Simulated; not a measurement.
# ZrSe2, a composed functional: a self-consistent calculation at fixed positions

Program: an electronic-structure code (development build), plane waves with its own PAW datasets. The cell is a known structure type with other elements put in, at an estimated volume. It was generated, and needn't be a real material.

## Input

Lengths are in Å, energies in eV and positions fractional. Keys for the starting density, mixing and convergence are left out.

```yaml
crystal:
  lattice:
    - [1.939381, 3.359105, 0.0]
    - [-1.939381, 3.359105, 0.0]
    - [0.0, 0.0, 6.250899]
  atoms:
    - { symbol: Zr, position: [0.0, 0.0, 0.0] }
    - { symbol: Se, position: [0.33333, 0.33334, 0.2492] }
    - { symbol: Se, position: [0.66667, 0.66666, 0.7508] }
kpoints:
  mp_grid: { grid: [5, 5, 3], shift: [0.0, 0.0, 0.5] }
magnetization:
  spin_polarized: false
scf:
  occupations: { method: fermi_dirac }
  lower_state_search: "off"
hamiltonian:
  pseudopotentials: { kind: paw }
  xc:
    exchange: { pbe: { weight: 1.0, kappa: 0.771, mu: 0.1072 } }
    correlation: lda
basis:
  ecutwfc: 420
```

## Result

- Free energy: -15052.2185 eV per cell, -5017.4062 eV per atom (its zero depends on the PAW datasets)
- Energy extrapolated to zero smearing: -15052.2152 eV per cell
- Valence electrons: 44
- k-points at the start of the run: 12
- Spin: not polarised

Electrons near each atom are the smooth valence density's integral over a sphere (radii in Å: Zr 1.40, Se 1.40). The spheres may overlap, only waves up to 11 Å⁻¹ are summed, and the values aren't ionic charges.

| Atom | Electrons |
|---|---|
| Zr 1 | 9.88 |
| Se 2 | 15.09 |
| Se 3 | 15.09 |

Long-wave Fourier components of the smooth valence density, as its integral over the cell times exp(-iG·r), in electrons:

| h k l | d, Å | Re | Im |
|---|---|---|---|
| 0 0 1 | 6.251 | 9.91 | 0.00 |
| 0 1 0 | 3.359 | -5.14 | 0.00 |
| 1 0 0 | 3.359 | -5.14 | 0.00 |
| 1 1 0 | 3.359 | -5.14 | 0.00 |
| 0 0 2 | 3.125 | -16.3 | 0.00 |
| 0 1 1 | 2.959 | -13.1 | 0.00 |
| 0 1 -1 | 2.959 | 24.4 | 0.00 |
| 1 0 1 | 2.959 | -13.1 | 0.00 |
| 1 0 -1 | 2.959 | 24.4 | 0.00 |
| 1 1 1 | 2.959 | 24.4 | 0.00 |
| 1 1 -1 | 2.959 | -13.1 | 0.00 |
| 1 1 2 | 2.288 | 13.2 | 0.00 |
| 1 1 -2 | 2.288 | 12.6 | 0.00 |
| 0 1 2 | 2.288 | 12.6 | 0.00 |

This state isn't known to be the ground state.
